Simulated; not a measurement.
# Si2Ni2Pr, a composed functional: a self-consistent calculation at fixed positions

Program: an electronic-structure code (development build), plane waves with its own PAW datasets. The cell is a known structure type with other elements put in, then strained and with its atoms displaced. It was generated, and needn't be a real material.

## Input

Lengths are in Å, energies in eV and positions fractional. Keys for the starting density, mixing and convergence are left out.

```yaml
crystal:
  lattice:
    - [-0.000145, 4.077208, 0.002266]
    - [4.084386, -0.000145, 0.000302]
    - [2.041762, 2.035841, -4.846617]
  atoms:
    - { symbol: Si, position: [0.345299, 0.325041, 0.284207] }
    - { symbol: Si, position: [0.616452, 0.627731, 0.733733] }
    - { symbol: Ni, position: [0.70147, 0.215711, 0.519156] }
    - { symbol: Ni, position: [0.278653, 0.740599, 0.497289] }
    - { symbol: Pr, position: [0.973936, 0.957588, 0.01846] }
kpoints:
  mp_grid: { grid: [5, 5, 4], shift: [0.0, 0.5, 0.0] }
magnetization:
  spin_polarized: false
scf:
  occupations: { method: fermi_dirac, width: 0.0435 }
  lower_state_search: "off"
hamiltonian:
  pseudopotentials: { kind: paw }
  xc: { exchange: { b88: 0.82, rpbe: 0.18 }, correlation: pbesol }
basis:
  ecutwfc: 420
```

## Result

- Free energy: -19958.3731 eV per cell, -3991.6746 eV per atom (its zero depends on the PAW datasets)
- Energy extrapolated to zero smearing: -19958.3282 eV per cell
- Valence electrons: 57
- k-points at the start of the run: 51
- Spin: not polarised

Electrons near each atom are the smooth valence density's integral over a sphere (radii in Å: Si 1.40, Ni 1.38, Pr 1.40). The spheres may overlap, only waves up to 11 Å⁻¹ are summed, and the values aren't ionic charges.

| Atom | Electrons |
|---|---|
| Si 1 | 3.67 |
| Si 2 | 3.69 |
| Ni 3 | 18.02 |
| Ni 4 | 18.05 |
| Pr 5 | 10.43 |

Long-wave Fourier components of the smooth valence density, as its integral over the cell times exp(-iG·r), in electrons:

| h k l | d, Å | Re | Im |
|---|---|---|---|
| 0 0 1 | 4.848 | -23.7 | 0.64 |
| 0 1 0 | 3.764 | 7.36 | 1.96 |
| 0 1 1 | 3.764 | 4.41 | 0.85 |
| 1 0 0 | 3.760 | -2.33 | 0.47 |
| 1 0 1 | 3.757 | 10.2 | 0.26 |
| 1 -1 0 | 2.886 | -19.3 | 1.40 |
| 1 1 1 | 2.885 | -18.8 | -1.79 |
| 0 1 -1 | 2.535 | 1.35 | 1.10 |
| 0 1 2 | 2.534 | 3.68 | 0.13 |
| 1 0 -1 | 2.534 | 12.6 | 2.21 |
| 1 0 2 | 2.531 | 2.58 | -0.17 |
| 1 1 0 | 2.481 | 26.2 | 6.20 |
| 1 -1 -1 | 2.480 | 27.8 | -0.51 |
| 1 -1 1 | 2.479 | 27.8 | -3.93 |

This state isn't known to be the ground state.
